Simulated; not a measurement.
# Sn2Zn8Te6, a composed functional: a self-consistent calculation at fixed positions

Program: an electronic-structure code (development build), plane waves with its own PAW datasets. The cell is a known structure type with other elements put in, at an estimated volume. It was generated, and needn't be a real material.

## Input

Lengths are in Å, energies in eV and positions fractional. Keys for the starting density, mixing and convergence are left out.

```yaml
crystal:
  lattice:
    - [0.0, 8.049501, 0.0]
    - [8.049501, 0.0, 0.0]
    - [4.024751, 4.024751, -5.945116]
  atoms:
    - { symbol: Sn, position: [0.0, 0.0, 0.0] }
    - { symbol: Sn, position: [0.5, 0.5, 0.0] }
    - { symbol: Zn, position: [0.7818, 0.2818, 0.728] }
    - { symbol: Zn, position: [0.2818, 0.4902, 0.728] }
    - { symbol: Zn, position: [0.4902, 0.9902, 0.728] }
    - { symbol: Zn, position: [0.9902, 0.7818, 0.728] }
    - { symbol: Zn, position: [0.7182, 0.5098, 0.272] }
    - { symbol: Zn, position: [0.2182, 0.7182, 0.272] }
    - { symbol: Zn, position: [0.0098, 0.2182, 0.272] }
    - { symbol: Zn, position: [0.5098, 0.0098, 0.272] }
    - { symbol: Te, position: [0.834, 0.334, 0.0] }
    - { symbol: Te, position: [0.334, 0.166, 0.0] }
    - { symbol: Te, position: [0.166, 0.666, 0.0] }
    - { symbol: Te, position: [0.666, 0.834, 0.0] }
    - { symbol: Te, position: [0.25, 0.25, 0.5] }
    - { symbol: Te, position: [0.75, 0.75, 0.5] }
kpoints:
  mp_grid: { grid: [3, 3, 3], shift: [0.0, 0.0, 0.5] }
magnetization:
  spin_polarized: false
scf:
  occupations: { method: gaussian, width: 0.278 }
  lower_state_search: "off"
hamiltonian:
  pseudopotentials: { kind: paw }
  xc:
    exchange: { pbe: { weight: 1.0, kappa: 1.276, mu: 0.2243 } }
    correlation: pbe
basis:
  ecutwfc: 420
```

## Result

- Free energy: -80615.4495 eV per cell, -5038.4656 eV per atom (its zero depends on the PAW datasets)
- Energy extrapolated to zero smearing: -80615.2924 eV per cell
- Valence electrons: 220
- k-points at the start of the run: 6
- Spin: not polarised

Electrons near each atom are the smooth valence density's integral over a sphere (radii in Å: Sn 1.40, Zn 1.40, Te 1.40). The spheres may overlap, only waves up to 11 Å⁻¹ are summed, and the values aren't ionic charges.

| Atom | Electrons |
|---|---|
| Sn 1 | 12.19 |
| Sn 2 | 12.19 |
| Zn 3 | 10.99 |
| Zn 4 | 10.99 |
| Zn 5 | 10.99 |
| Zn 6 | 10.99 |
| Zn 7 | 10.99 |
| Zn 8 | 10.99 |
| Zn 9 | 10.99 |
| Zn 10 | 10.99 |
| Te 11 | 14.19 |
| Te 12 | 14.19 |
| Te 13 | 14.19 |
| Te 14 | 14.19 |
| Te 15 | 14.02 |
| Te 16 | 14.02 |

Long-wave Fourier components of the smooth valence density, as its integral over the cell times exp(-iG·r), in electrons:

| h k l | d, Å | Re | Im |
|---|---|---|---|
| 0 0 1 | 5.945 | 38.9 | 0.00 |
| 1 1 1 | 5.692 | 5.05 | 0.00 |
| 1 -1 0 | 5.692 | 5.05 | 0.00 |
| 1 1 0 | 4.111 | -11.2 | 0.00 |
| 1 1 2 | 4.111 | -11.2 | 0.00 |
| 1 -1 1 | 4.111 | -11.2 | 0.00 |
| 1 -1 -1 | 4.111 | -11.2 | 0.00 |
| 0 2 1 | 4.025 | 0.49 | 0.00 |
| 2 0 1 | 4.025 | 0.49 | 0.00 |
| 1 2 1 | 3.445 | 4.78 | 0.00 |
| 2 1 1 | 3.445 | -4.78 | 0.00 |
| 1 2 2 | 3.445 | 4.78 | 0.00 |
| 1 -2 0 | 3.445 | -4.78 | 0.00 |
| 1 -2 -1 | 3.445 | -4.78 | 0.00 |

This state isn't known to be the ground state.
